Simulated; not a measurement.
# O6Ba2MoV, PBE: a self-consistent calculation at fixed positions

Program: an electronic-structure code (development build), plane waves with its own PAW datasets. The cell is a known structure type with other elements put in, at an estimated volume. It was generated, and needn't be a real material.

## Input

Lengths are in Å, energies in eV and positions fractional. Keys for the starting density, mixing and convergence are left out.

```yaml
crystal:
  lattice:
    - [0.0, 4.016861, 4.016861]
    - [4.016861, 0.0, 4.016861]
    - [4.016861, 4.016861, 0.0]
  atoms:
    - { symbol: O, position: [0.7386, 0.2614, 0.2614] }
    - { symbol: O, position: [0.2614, 0.7386, 0.2614] }
    - { symbol: O, position: [0.2614, 0.7386, 0.7386] }
    - { symbol: O, position: [0.7386, 0.2614, 0.7386] }
    - { symbol: O, position: [0.2614, 0.2614, 0.7386] }
    - { symbol: O, position: [0.7386, 0.7386, 0.2614] }
    - { symbol: Ba, position: [0.25, 0.25, 0.25] }
    - { symbol: Ba, position: [0.75, 0.75, 0.75] }
    - { symbol: Mo, position: [0.5, 0.5, 0.5] }
    - { symbol: V, position: [0.0, 0.0, 0.0] }
kpoints:
  mp_grid: { grid: [4, 4, 4], shift: [0.0, 0.0, 0.0] }
magnetization:
  spin_polarized: true
  magnetic_field: -12.43
scf:
  occupations: { method: gaussian, width: 0.0256 }
hamiltonian:
  pseudopotentials: { kind: paw }
  xc: pbe
basis:
  ecutwfc: 420
```

## Result

- Free energy: -23182.2244 eV per cell, -2318.2224 eV per atom (its zero depends on the PAW datasets)
- Energy extrapolated to zero smearing: -23182.2242 eV per cell
- Valence electrons: 83
- k-points at the start of the run: 8
- Spin: collinear
- Total spin moment of the cell: about -2.6 μB

Electrons near each atom are the smooth valence density's integral over a sphere (radii in Å: O 0.95, Ba 1.40, Mo 1.40, V 1.40). The spheres may overlap, only waves up to 11 Å⁻¹ are summed, and the values aren't ionic charges. The spin moments are the program's own, from other spheres that don't overlap.

| Atom | Electrons | Spin moment, μB |
|---|---|---|
| O 1 | 5.74 | -0.01 |
| O 2 | 5.74 | -0.01 |
| O 3 | 5.74 | -0.01 |
| O 4 | 5.74 | -0.01 |
| O 5 | 5.74 | -0.01 |
| O 6 | 5.74 | -0.01 |
| Ba 7 | 7.44 | -0.01 |
| Ba 8 | 7.44 | -0.01 |
| Mo 9 | 13.89 | -0.18 |
| V 10 | 12.37 | -1.68 |

Long-wave Fourier components of the smooth valence density, as its integral over the cell times exp(-iG·r), in electrons:

| h k l | d, Å | Re | Im |
|---|---|---|---|
| 0 0 1 | 4.638 | -2.28 | 0.00 |
| 0 1 0 | 4.638 | -2.28 | 0.00 |
| 1 0 0 | 4.638 | -2.28 | 0.00 |
| 1 1 1 | 4.638 | -2.28 | 0.00 |
| 0 1 1 | 4.017 | 19.2 | 0.00 |
| 1 0 1 | 4.017 | 19.2 | 0.00 |
| 1 1 0 | 4.017 | 19.2 | 0.00 |
| 1 2 1 | 2.840 | 12.7 | 0.00 |
| 2 1 1 | 2.840 | 12.7 | 0.00 |
| 0 1 -1 | 2.840 | 12.7 | 0.00 |
| 1 0 -1 | 2.840 | 12.7 | 0.00 |
| 1 1 2 | 2.840 | 12.7 | 0.00 |
| 1 -1 0 | 2.840 | 12.7 | 0.00 |
| 0 1 2 | 2.422 | 1.70 | 0.00 |

This state isn't known to be the ground state.
